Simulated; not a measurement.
# S2CoMn, a composed functional: a self-consistent calculation at fixed positions

Program: an electronic-structure code (development build), plane waves with its own PAW datasets. The cell is a known structure type with other elements put in, at an estimated volume. It was generated, and needn't be a real material.

## Input

Lengths are in Å, energies in eV and positions fractional. Keys for the starting density, mixing and convergence are left out.

```yaml
crystal:
  lattice:
    - [1.758385, 3.045611, 0.0]
    - [-1.758385, 3.045611, 0.0]
    - [-1.758385, 1.0152, 6.334616]
  atoms:
    - { symbol: S, position: [0.26, 0.48, 0.78] }
    - { symbol: Co, position: [0.86, 0.28, 0.58], spin: 3.0 }
    - { symbol: S, position: [0.13, 0.74, 0.39] }
    - { symbol: Mn, position: [0.0, 0.0, 0.0], spin: -4.5 }
kpoints:
  mp_grid: { grid: [6, 6, 3], shift: [0, 0, 0] }
magnetization:
  spin_polarized: true
scf:
  occupations: { method: fermi_dirac }
hamiltonian:
  pseudopotentials: { kind: paw }
  xc:
    exchange: pbe
    correlation: pbe
    exx: { coeff: 0.208, omega: 0.159 }
basis:
  ecutwfc: 420
```

## Result

- Free energy: -10828.9962 eV per cell, -2707.2491 eV per atom (its zero depends on the PAW datasets)
- Energy extrapolated to zero smearing: -10828.9954 eV per cell
- Valence electrons: 44
- k-points at the start of the run: 34
- Spin: collinear
- Total spin moment of the cell: about -2.0 μB

Electrons near each atom are the smooth valence density's integral over a sphere (radii in Å: S 1.32, Co 1.39, Mn 1.40). The spheres may overlap, only waves up to 11 Å⁻¹ are summed, and the values aren't ionic charges. The spin moments are the program's own, from other spheres that don't overlap.

| Atom | Electrons | Spin moment, μB |
|---|---|---|
| S 1 | 5.66 | 0.01 |
| Co 2 | 16.68 | 2.30 |
| S 3 | 5.53 | 0.19 |
| Mn 4 | 14.09 | -4.22 |

Long-wave Fourier components of the smooth valence density, as its integral over the cell times exp(-iG·r), in electrons:

| h k l | d, Å | Re | Im |
|---|---|---|---|
| 0 0 1 | 6.335 | -3.19 | 9.18 |
| 0 0 2 | 3.167 | 15.3 | -6.75 |
| 1 1 0 | 3.007 | 20.0 | -5.05 |
| 0 1 1 | 3.007 | 20.0 | 5.07 |
| 1 0 0 | 3.007 | 20.0 | 5.05 |
| 1 1 1 | 2.900 | 5.21 | 9.99 |
| 0 1 0 | 2.900 | 5.24 | -10.0 |
| 1 0 -1 | 2.900 | 5.21 | -9.99 |
| 1 1 -1 | 2.564 | -1.39 | 4.51 |
| 0 1 2 | 2.564 | -1.37 | -4.56 |
| 1 0 1 | 2.564 | -1.39 | -4.51 |
| 0 1 -1 | 2.377 | 3.98 | 10.6 |
| 1 0 -2 | 2.377 | 4.02 | 10.6 |
| 1 1 2 | 2.377 | 4.02 | -10.6 |

This state isn't known to be the ground state.
